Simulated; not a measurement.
# Cu2O2Cl, PBE: a self-consistent calculation at fixed positions

Program: an electronic-structure code (development build), plane waves with its own PAW datasets. The cell is a known structure type with other elements put in, at an estimated volume. It was generated, and needn't be a real material.

## Input

Lengths are in Å, energies in eV and positions fractional. Keys for the starting density, mixing and convergence are left out.

```yaml
crystal:
  lattice:
    - [0.0, 3.372627, 0.0]
    - [3.372627, 0.0, 0.0]
    - [1.686313, 1.686313, -5.606669]
  atoms:
    - { symbol: Cu, position: [0.15, 0.15, 0.7] }
    - { symbol: Cu, position: [0.85, 0.85, 0.3] }
    - { symbol: O, position: [0.75, 0.25, 0.5] }
    - { symbol: O, position: [0.25, 0.75, 0.5] }
    - { symbol: Cl, position: [0.5, 0.5, 0.0] }
kpoints:
  mp_grid: { grid: [6, 6, 3], shift: [0.5, 0.5, 0.0] }
magnetization:
  spin_polarized: false
scf:
  occupations: { method: fermi_dirac }
  lower_state_search: "off"
hamiltonian:
  pseudopotentials: { kind: paw }
  xc: pbe
basis:
  ecutwfc: 420
```

## Result

- Free energy: -15459.9563 eV per cell, -3091.9913 eV per atom (its zero depends on the PAW datasets)
- Energy extrapolated to zero smearing: -15459.8699 eV per cell
- Valence electrons: 57
- k-points at the start of the run: 33
- Spin: not polarised

Electrons near each atom are the smooth valence density's integral over a sphere (radii in Å: Cu 1.40, O 0.95, Cl 1.28). The spheres may overlap, only waves up to 11 Å⁻¹ are summed, and the values aren't ionic charges.

| Atom | Electrons |
|---|---|
| Cu 1 | 18.56 |
| Cu 2 | 18.56 |
| O 3 | 5.53 |
| O 4 | 5.53 |
| Cl 5 | 6.16 |

Long-wave Fourier components of the smooth valence density, as its integral over the cell times exp(-iG·r), in electrons:

| h k l | d, Å | Re | Im |
|---|---|---|---|
| 0 0 1 | 5.607 | -16.0 | 0.00 |
| 0 1 0 | 3.230 | 13.6 | 0.00 |
| 1 0 0 | 3.230 | 13.6 | 0.00 |
| 0 1 1 | 3.230 | 13.6 | 0.00 |
| 1 0 1 | 3.230 | 13.6 | 0.00 |
| 0 0 2 | 2.803 | -11.1 | 0.00 |
| 0 1 2 | 2.504 | -27.7 | 0.00 |
| 0 1 -1 | 2.504 | -27.7 | 0.00 |
| 1 0 2 | 2.504 | -27.7 | 0.00 |
| 1 0 -1 | 2.504 | -27.7 | 0.00 |
| 1 1 1 | 2.385 | 20.7 | 0.00 |
| 1 -1 0 | 2.385 | 20.7 | 0.00 |
| 1 1 2 | 2.195 | 0.94 | 0.00 |
| 1 -1 1 | 2.195 | 0.94 | 0.00 |

This state isn't known to be the ground state.
